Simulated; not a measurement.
# V2Rb2Br6, a composed functional: a self-consistent calculation at fixed positions

Program: an electronic-structure code (development build), plane waves with its own PAW datasets. The cell is strained, with displaced atoms. It was generated, and needn't be a real material.

## Input

Lengths are in Å, energies in eV and positions fractional. Keys for the starting density, mixing and convergence are left out.

```yaml
crystal:
  lattice:
    - [7.36428, 0.020754, 0.023815]
    - [-3.664167, 6.473913, 0.006197]
    - [0.020188, 0.017722, 6.436248]
  atoms:
    - { symbol: V, position: [0.012838, 0.024443, 0.004547] }
    - { symbol: V, position: [0.009055, 0.017237, 0.524754] }
    - { symbol: Rb, position: [0.334944, 0.664258, 0.723944] }
    - { symbol: Rb, position: [0.679876, 0.333165, 0.273887] }
    - { symbol: Br, position: [0.186938, 0.353561, 0.225778] }
    - { symbol: Br, position: [0.852639, 0.182791, 0.739595] }
    - { symbol: Br, position: [0.651836, 0.811871, 0.263712] }
    - { symbol: Br, position: [0.853215, 0.67856, 0.733515] }
    - { symbol: Br, position: [0.157409, 0.800976, 0.232904] }
    - { symbol: Br, position: [0.303133, 0.159275, 0.715803] }
kpoints:
  mp_grid: { grid: [3, 3, 3], shift: [0.0, 0.0, 0.5] }
magnetization:
  spin_polarized: false
scf:
  occupations: { method: cold, width: 0.1168 }
  lower_state_search: "off"
hamiltonian:
  pseudopotentials: { kind: paw }
  xc: { exchange: r2scan, correlation: pbe }
basis:
  ecutwfc: 500
```

## Result

- Free energy: -29154.3144 eV per cell, -2915.4314 eV per atom (its zero depends on the PAW datasets)
- Energy extrapolated to zero smearing: -29154.3038 eV per cell
- Valence electrons: 86
- k-points at the start of the run: 14
- Spin: not polarised

Electrons near each atom are the smooth valence density's integral over a sphere (radii in Å: V 1.40, Rb 1.40, Br 1.40). The spheres may overlap, only waves up to 11 Å⁻¹ are summed, and the values aren't ionic charges.

| Atom | Electrons |
|---|---|
| V 1 | 11.76 |
| V 2 | 12.04 |
| Rb 3 | 7.45 |
| Rb 4 | 7.45 |
| Br 5 | 6.15 |
| Br 6 | 6.21 |
| Br 7 | 6.12 |
| Br 8 | 6.16 |
| Br 9 | 6.12 |
| Br 10 | 6.30 |

Long-wave Fourier components of the smooth valence density, as its integral over the cell times exp(-iG·r), in electrons:

| h k l | d, Å | Re | Im |
|---|---|---|---|
| 0 1 0 | 6.484 | 19.0 | -1.59 |
| 0 0 1 | 6.436 | -3.36 | 1.29 |
| 1 0 0 | 6.419 | 23.4 | -2.96 |
| 1 -1 0 | 6.388 | 21.2 | 2.58 |
| 0 1 1 | 4.580 | -0.84 | 2.90 |
| 1 0 1 | 4.564 | 4.64 | 2.06 |
| 0 1 -1 | 4.555 | 1.06 | -3.51 |
| 1 -1 1 | 4.540 | -1.94 | 3.69 |
| 1 -1 -1 | 4.528 | 2.32 | -1.76 |
| 1 0 -1 | 4.526 | -1.32 | -4.82 |
| 1 1 0 | 3.737 | 21.1 | -4.14 |
| 1 -2 0 | 3.719 | 21.0 | 3.18 |
| 2 -1 0 | 3.682 | 21.3 | -2.96 |
| 1 1 1 | 3.243 | 1.02 | 1.12 |

This state isn't known to be the ground state.
